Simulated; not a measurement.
# Ge, a composed functional: a self-consistent calculation at fixed positions

Program: an electronic-structure code (development build), plane waves with its own PAW datasets. The cell is a known structure type with other elements put in, at an estimated volume. It was generated, and needn't be a real material.

## Input

Lengths are in Å, energies in eV and positions fractional. Keys for the starting density, mixing and convergence are left out.

```yaml
crystal:
  lattice:
    - [-1.611531, 1.611531, 1.611531]
    - [1.611531, -1.611531, 1.611531]
    - [1.611531, 1.611531, -1.611531]
  atoms:
    - { symbol: Ge, position: [0.0, 0.0, 0.0] }
kpoints:
  mp_grid: { grid: [5, 5, 5], shift: [0, 0, 0] }
magnetization:
  spin_polarized: false
scf:
  occupations: { method: fermi_dirac, width: 0.0161 }
hamiltonian:
  pseudopotentials: { kind: paw }
  xc:
    exchange: pbe
    correlation: pbe
    exx: { coeff: 0.484, omega: 0.334 }
basis:
  ecutwfc: 420
```

## Result

The hybrid ran on the mesh above. Its free energy and density were then corrected to a 8×8×8 mesh, by adding the change that a PBE run showed between the two meshes.

- Free energy: -4296.0283 eV per cell, -4296.0283 eV per atom (its zero depends on the PAW datasets)
- Valence electrons: 14
- k-points at the start of the run: 10
- Spin: not polarised

Electrons near each atom are the smooth valence density's integral over a sphere (radii in Å: Ge 1.40). The spheres may overlap, only waves up to 11 Å⁻¹ are summed, and the values aren't ionic charges.

| Atom | Electrons |
|---|---|
| Ge 1 | 12.84 |

Long-wave Fourier components of the smooth valence density, as its integral over the cell times exp(-iG·r), in electrons:

| h k l | d, Å | Re | Im |
|---|---|---|---|
| 0 0 1 | 2.279 | 8.04 | 0.00 |
| 0 1 0 | 2.279 | 8.04 | 0.00 |
| 0 1 -1 | 2.279 | 8.04 | 0.00 |
| 1 0 0 | 2.279 | 8.04 | 0.00 |
| 1 0 -1 | 2.279 | 8.04 | 0.00 |
| 1 -1 0 | 2.279 | 8.04 | 0.00 |
| 1 1 -1 | 1.611 | 6.04 | 0.00 |
| 1 -1 1 | 1.611 | 6.04 | 0.00 |
| 1 -1 -1 | 1.611 | 6.04 | 0.00 |
| 0 1 1 | 1.316 | 4.90 | 0.00 |
| 0 1 -2 | 1.316 | 4.90 | 0.00 |
| 0 2 -1 | 1.316 | 4.90 | 0.00 |
| 1 0 1 | 1.316 | 4.90 | 0.00 |
| 1 0 -2 | 1.316 | 4.90 | 0.00 |

This state isn't known to be the ground state.
